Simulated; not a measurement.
# RhTa3N, PBE with spin-orbit coupling: a self-consistent calculation at fixed positions

Program: an electronic-structure code (development build), plane waves with its own PAW datasets. The cell is a known structure type with other elements put in, at an estimated volume. It was generated, and needn't be a real material.

## Input

Lengths are in Å, energies in eV and positions fractional. Keys for the starting density, mixing and convergence are left out.

```yaml
crystal:
  lattice:
    - [4.169868, 0.0, 0.0]
    - [0.0, 4.169868, 0.0]
    - [0.0, 0.0, 4.169868]
  atoms:
    - { symbol: Rh, position: [0.0, 0.0, 0.0] }
    - { symbol: Ta, position: [0.0, 0.5, 0.5] }
    - { symbol: Ta, position: [0.5, 0.0, 0.5] }
    - { symbol: Ta, position: [0.5, 0.5, 0.0] }
    - { symbol: "N", position: [0.5, 0.5, 0.5] }
kpoints:
  mp_grid: { grid: [4, 4, 4], shift: [0.0, 0.0, 0.0] }
magnetization:
  noncollinear: true
  spin_orbit: true
scf:
  occupations: { method: fermi_dirac, width: 0.1403 }
hamiltonian:
  pseudopotentials: { kind: paw_fr }
  xc: pbe
basis:
  ecutwfc: 420
```

## Result

- Free energy: -36656.0655 eV per cell, -7331.2131 eV per atom (its zero depends on the PAW datasets)
- Energy extrapolated to zero smearing: -36655.9395 eV per cell
- Valence electrons: 61
- k-points at the start of the run: 10
- Spin: spinor wavefunctions, with every site's spin moment under 0.01 μB

Electrons near each atom are the smooth valence density's integral over a sphere (radii in Å: Rh 1.40, Ta 1.40, N 1.02). The spheres may overlap, only waves up to 11 Å⁻¹ are summed, and the values aren't ionic charges.

| Atom | Electrons |
|---|---|
| Rh 1 | 16.31 |
| Ta 2 | 11.52 |
| Ta 3 | 11.52 |
| Ta 4 | 11.52 |
| N 5 | 5.37 |

Long-wave Fourier components of the smooth valence density, as its integral over the cell times exp(-iG·r), in electrons:

| h k l | d, Å | Re | Im |
|---|---|---|---|
| 0 0 1 | 4.170 | 0.36 | 0.00 |
| 0 1 0 | 4.170 | 0.36 | 0.00 |
| 1 0 0 | 4.170 | 0.36 | 0.00 |
| 0 1 1 | 2.949 | 7.41 | 0.00 |
| 0 1 -1 | 2.949 | 7.41 | 0.00 |
| 1 0 1 | 2.949 | 7.41 | 0.00 |
| 1 0 -1 | 2.949 | 7.41 | 0.00 |
| 1 1 0 | 2.949 | 7.41 | 0.00 |
| 1 -1 0 | 2.949 | 7.41 | 0.00 |
| 1 1 1 | 2.408 | 20.2 | 0.00 |
| 1 1 -1 | 2.408 | 20.2 | 0.00 |
| 1 -1 1 | 2.408 | 20.2 | 0.00 |
| 1 -1 -1 | 2.408 | 20.2 | 0.00 |
| 0 0 2 | 2.085 | 20.5 | 0.00 |

This state isn't known to be the ground state.
